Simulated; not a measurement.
# Cr2N4Ag2, PBE: a self-consistent calculation at fixed positions

Program: an electronic-structure code (development build), plane waves with its own PAW datasets. The cell is a known structure type with other elements put in, at an estimated volume. It was generated, and needn't be a real material.

## Input

Lengths are in Å, energies in eV and positions fractional. Keys for the starting density, mixing and convergence are left out.

```yaml
crystal:
  lattice:
    - [3.09799308, 0.0, 0.0]
    - [-1.54899654, 2.68294589, 0.0]
    - [-3.09799308, 1.7886306, 12.12848407]
  atoms:
    - { symbol: Cr, position: [0.0, 0.0, 0.0], spin: 3, spin_axis: [1.0, 0.0, 0.0] }
    - { symbol: Cr, position: [0.0, 0.0, 0.5], spin: 3, spin_axis: [1.0, 0.0, 0.0] }
    - { symbol: "N", position: [0.73, 0.27, 0.095] }
    - { symbol: "N", position: [0.73, 0.27, 0.595] }
    - { symbol: "N", position: [0.274, 0.726, 0.411] }
    - { symbol: "N", position: [0.274, 0.726, 0.911] }
    - { symbol: Ag, position: [0.155, 0.845, 0.2325] }
    - { symbol: Ag, position: [0.155, 0.845, 0.7325] }
kpoints:
  mp_grid: { grid: [7, 7, 2], shift: [0.0, 0.0, 0.5] }
magnetization:
  noncollinear: true
  spin_orbit: false
scf:
  occupations: { method: gaussian, width: 0.1493 }
hamiltonian:
  pseudopotentials: { kind: paw }
  xc: pbe
basis:
  ecutwfc: 420
```

## Result

The moments were held by a constraint that the input above leaves out: spin_locking {"lock_directions": true}.

- Free energy: -23468.7794 eV per cell, -2933.5974 eV per atom (its zero depends on the PAW datasets)
- Energy extrapolated to zero smearing: -23468.7464 eV per cell
- Valence electrons: 86
- k-points at the start of the run: 28
- Spin: spinor wavefunctions
- Total spin moment of the cell: about (2.1, 0.0, 0.0) μB

Electrons near each atom are the smooth valence density's integral over a sphere (radii in Å: Cr 1.40, N 1.02, Ag 1.40). The spheres may overlap, only waves up to 11 Å⁻¹ are summed, and the values aren't ionic charges. The spin moments are the program's own, under a smooth weight round each atom that overlaps its neighbours', so an atom can show some of a neighbour's spin and they needn't add up to the total.

| Atom | Electrons | Spin moment (x, y, z), μB |
|---|---|---|
| Cr 1 | 13.63 | 1.67, 0.00, 0.00 |
| Cr 2 | 13.63 | 1.67, 0.00, 0.00 |
| N 3 | 4.67 | -0.24, 0.00, 0.00 |
| N 4 | 4.67 | -0.24, 0.00, 0.00 |
| N 5 | 4.70 | -0.20, 0.00, 0.00 |
| N 6 | 4.70 | -0.20, 0.00, 0.00 |
| Ag 7 | 18.02 | -0.11, 0.00, 0.00 |
| Ag 8 | 18.02 | -0.11, 0.00, 0.00 |

Long-wave Fourier components of the smooth valence density, as its integral over the cell times exp(-iG·r), in electrons:

| h k l | d, Å | Re | Im |
|---|---|---|---|
| 0 0 2 | 6.064 | -0.99 | -7.63 |
| 0 0 4 | 3.032 | 32.4 | 11.5 |
| 0 1 0 | 2.654 | 28.1 | 18.9 |
| 1 0 0 | 2.654 | 28.1 | -18.9 |
| 1 -1 -2 | 2.654 | 28.1 | 18.9 |
| 0 1 2 | 2.573 | -2.72 | -20.4 |
| 1 0 -2 | 2.573 | -2.72 | 20.4 |
| 1 -1 0 | 2.573 | -2.72 | -20.4 |
| 0 1 -2 | 2.311 | 9.10 | -13.2 |
| 1 0 2 | 2.311 | 9.10 | 13.2 |
| 1 -1 -4 | 2.311 | 9.10 | -13.2 |
| 0 1 4 | 2.159 | 11.3 | 18.7 |
| 1 0 -4 | 2.159 | 11.3 | -18.7 |
| 1 -1 2 | 2.159 | 11.3 | 18.7 |
